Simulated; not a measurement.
# Sn4Co4Er4, PBE: a self-consistent calculation at fixed positions

Program: an electronic-structure code (development build), plane waves with its own PAW datasets. The cell is strained, with displaced atoms. It was generated, and needn't be a real material.

## Input

Lengths are in Å, energies in eV and positions fractional. Keys for the starting density, mixing and convergence are left out.

```yaml
crystal:
  lattice:
    - [7.136292, -0.00215, -0.004474]
    - [-0.001361, 4.520012, -0.020658]
    - [-0.004691, -0.034212, 7.413102]
  atoms:
    - { symbol: Sn, position: [0.757259, 0.259183, 0.623833] }
    - { symbol: Sn, position: [0.744928, 0.749176, 0.113846] }
    - { symbol: Sn, position: [0.251561, 0.247641, 0.87505] }
    - { symbol: Sn, position: [0.247383, 0.735282, 0.380637] }
    - { symbol: Co, position: [0.1372, 0.2602, 0.554048] }
    - { symbol: Co, position: [0.356764, 0.75492, 0.061953] }
    - { symbol: Co, position: [0.642054, 0.258477, 0.938334] }
    - { symbol: Co, position: [0.861852, 0.750591, 0.446429] }
    - { symbol: Er, position: [0.005858, 0.25071, 0.17785] }
    - { symbol: Er, position: [0.465595, 0.743861, 0.684153] }
    - { symbol: Er, position: [0.518712, 0.256786, 0.316826] }
    - { symbol: Er, position: [0.982664, 0.757254, 0.826525] }
kpoints:
  mp_grid: { grid: [3, 4, 3], shift: [0.5, 0.5, 0.0] }
magnetization:
  spin_polarized: false
scf:
  occupations: { method: fermi_dirac }
  lower_state_search: "off"
hamiltonian:
  pseudopotentials: { kind: paw }
  xc: pbe
basis:
  ecutwfc: 420
```

## Result

- Free energy: -92947.9630 eV per cell, -7745.6636 eV per atom (its zero depends on the PAW datasets)
- Energy extrapolated to zero smearing: -92946.7694 eV per cell
- Valence electrons: 212
- k-points at the start of the run: 18
- Spin: not polarised

Electrons near each atom are the smooth valence density's integral over a sphere (radii in Å: Sn 1.40, Co 1.39, Er 1.40). The spheres may overlap, only waves up to 11 Å⁻¹ are summed, and the values aren't ionic charges.

| Atom | Electrons |
|---|---|
| Sn 1 | 12.52 |
| Sn 2 | 12.57 |
| Sn 3 | 12.54 |
| Sn 4 | 12.56 |
| Co 5 | 16.53 |
| Co 6 | 16.51 |
| Co 7 | 16.54 |
| Co 8 | 16.46 |
| Er 9 | 20.12 |
| Er 10 | 20.13 |
| Er 11 | 20.11 |
| Er 12 | 20.15 |

Long-wave Fourier components of the smooth valence density, as its integral over the cell times exp(-iG·r), in electrons:

| h k l | d, Å | Re | Im |
|---|---|---|---|
| 0 0 1 | 7.413 | 1.50 | 0.72 |
| 1 0 0 | 7.136 | 1.51 | -0.54 |
| 1 0 -1 | 5.144 | -7.22 | 1.66 |
| 1 0 1 | 5.138 | -3.82 | 2.35 |
| 0 1 0 | 4.520 | -3.47 | 0.02 |
| 0 1 -1 | 3.875 | 15.9 | 0.36 |
| 0 1 1 | 3.843 | -10.8 | 1.15 |
| 1 -1 0 | 3.820 | -1.97 | 0.40 |
| 1 1 0 | 3.817 | 5.23 | -0.22 |
| 0 0 2 | 3.706 | 2.14 | 0.64 |
| 2 0 0 | 3.568 | 14.1 | 5.38 |
| 1 1 -1 | 3.405 | 9.24 | -2.31 |
| 1 -1 1 | 3.405 | -8.03 | -1.52 |
| 1 -1 -1 | 3.385 | -9.54 | -2.72 |

This state isn't known to be the ground state.
